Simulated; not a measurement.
# B2Ca2, a composed functional: a self-consistent calculation at fixed positions

Program: an electronic-structure code (development build), plane waves with its own PAW datasets. The cell is a known structure type with other elements put in, then strained and with its atoms displaced. It was generated, and needn't be a real material.

## Input

Lengths are in Å, energies in eV and positions fractional. Keys for the starting density, mixing and convergence are left out.

```yaml
crystal:
  lattice:
    - [3.369348, 2.038126, 0.023287]
    - [3.379877, -2.055488, 0.0293]
    - [0.907929, -2.039202, -6.9369]
  atoms:
    - { symbol: B, position: [0.191699, 0.548012, 0.758702] }
    - { symbol: B, position: [0.772956, 0.441262, 0.199059] }
    - { symbol: Ca, position: [0.966682, 0.982928, 0.011389] }
    - { symbol: Ca, position: [0.473115, 0.986294, 0.464282] }
kpoints:
  mp_grid: { grid: [3, 3, 2], shift: [0, 0, 0] }
magnetization:
  spin_polarized: false
scf:
  occupations: { method: fermi_dirac }
hamiltonian:
  pseudopotentials: { kind: paw }
  xc: { preset: r2scan0, exx: 0.073 }
basis:
  ecutwfc: 500
```

## Result

The hybrid ran on the mesh above. Its free energy and density were then corrected to a 5×5×3 mesh, by adding the change that an r2SCAN run showed between the two meshes.

- Free energy: -3951.5487 eV per cell, -987.8872 eV per atom (its zero depends on the PAW datasets)
- Valence electrons: 26
- k-points at the start of the run: 10
- Spin: not polarised

Electrons near each atom are the smooth valence density's integral over a sphere (radii in Å: B 1.15, Ca 1.40). The spheres may overlap, only waves up to 11 Å⁻¹ are summed, and the values aren't ionic charges.

| Atom | Electrons |
|---|---|
| B 1 | 2.12 |
| B 2 | 2.29 |
| Ca 3 | 8.49 |
| Ca 4 | 8.33 |

Long-wave Fourier components of the smooth valence density, as its integral over the cell times exp(-iG·r), in electrons:

| h k l | d, Å | Re | Im |
|---|---|---|---|
| 0 0 1 | 6.947 | 1.25 | -2.45 |
| 0 0 2 | 3.473 | 8.85 | 0.97 |
| 0 1 1 | 3.446 | -1.38 | -1.90 |
| 1 0 0 | 3.433 | 0.86 | 0.41 |
| 1 1 0 | 3.350 | 0.20 | 0.35 |
| 0 1 0 | 3.347 | 9.25 | 1.05 |
| 1 0 -1 | 3.329 | 9.09 | 1.45 |
| 1 1 1 | 3.171 | 8.22 | 3.34 |
| 1 1 -1 | 2.884 | 12.6 | 2.20 |
| 0 1 2 | 2.879 | 11.6 | 3.14 |
| 1 0 1 | 2.876 | 12.5 | 3.31 |
| 0 1 -1 | 2.715 | 0.20 | 1.55 |
| 1 0 -2 | 2.701 | -1.27 | 3.32 |
| 1 1 2 | 2.572 | 0.36 | -2.58 |

This state isn't known to be the ground state.
